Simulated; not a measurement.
# Tb4Hg2, a composed functional: a self-consistent calculation at fixed positions

Program: an electronic-structure code (development build), plane waves with its own PAW datasets. The cell is a known structure type with other elements put in, then strained and with its atoms displaced. It was generated, and needn't be a real material.

## Input

Lengths are in Å, energies in eV and positions fractional. Keys for the starting density, mixing and convergence are left out.

```yaml
crystal:
  lattice:
    - [-0.00182, 0.001849, 5.885443]
    - [3.964011, -3.964722, 2.94025]
    - [3.96424, 3.963131, -2.942702]
  atoms:
    - { symbol: Tb, position: [0.64122, 0.53902, 0.844298] }
    - { symbol: Tb, position: [0.148585, 0.186727, 0.473528] }
    - { symbol: Tb, position: [0.331913, 0.528071, 0.150072] }
    - { symbol: Tb, position: [0.839616, 0.808117, 0.500612] }
    - { symbol: Hg, position: [0.188136, 0.022981, 0.982865] }
    - { symbol: Hg, position: [0.769602, 0.989892, 0.970653] }
kpoints:
  mp_grid: { grid: [4, 3, 3], shift: [0.0, 0.0, 0.0] }
magnetization:
  spin_polarized: false
scf:
  occupations: { method: gaussian, width: 0.0344 }
  lower_state_search: standard
hamiltonian:
  pseudopotentials: { kind: paw }
  xc: { exchange: r2scan, correlation: pbesol }
basis:
  ecutwfc: 500
```

## Result

- Free energy: -67535.1113 eV per cell, -11255.8519 eV per atom (its zero depends on the PAW datasets)
- Energy extrapolated to zero smearing: -67535.1057 eV per cell
- Valence electrons: 116
- k-points at the start of the run: 19
- Spin: not polarised

Electrons near each atom are the smooth valence density's integral over a sphere (radii in Å: Tb 1.40, Hg 1.40). The spheres may overlap, only waves up to 11 Å⁻¹ are summed, and the values aren't ionic charges.

| Atom | Electrons |
|---|---|
| Tb 1 | 16.71 |
| Tb 2 | 16.68 |
| Tb 3 | 16.72 |
| Tb 4 | 16.71 |
| Hg 5 | 18.79 |
| Hg 6 | 18.80 |

Long-wave Fourier components of the smooth valence density, as its integral over the cell times exp(-iG·r), in electrons:

| h k l | d, Å | Re | Im |
|---|---|---|---|
| 0 1 0 | 5.608 | 15.0 | 5.54 |
| 0 0 1 | 5.606 | 20.9 | 2.79 |
| 1 0 0 | 4.727 | 8.30 | 0.29 |
| 1 0 -1 | 4.727 | 5.25 | 1.26 |
| 1 1 -1 | 4.725 | 13.6 | 0.82 |
| 1 1 0 | 4.724 | 4.16 | -2.50 |
| 0 1 -1 | 3.965 | 6.99 | -1.71 |
| 0 1 1 | 3.964 | 1.14 | 5.14 |
| 1 -1 0 | 3.039 | 44.7 | 6.01 |
| 1 -1 -1 | 3.039 | -20.4 | -0.39 |
| 1 0 1 | 3.037 | -32.5 | -2.59 |
| 1 0 -2 | 3.037 | 40.2 | -1.50 |
| 1 1 -2 | 3.037 | -32.7 | 4.34 |
| 1 2 -1 | 3.037 | 33.4 | -3.80 |

This state isn't known to be the ground state.
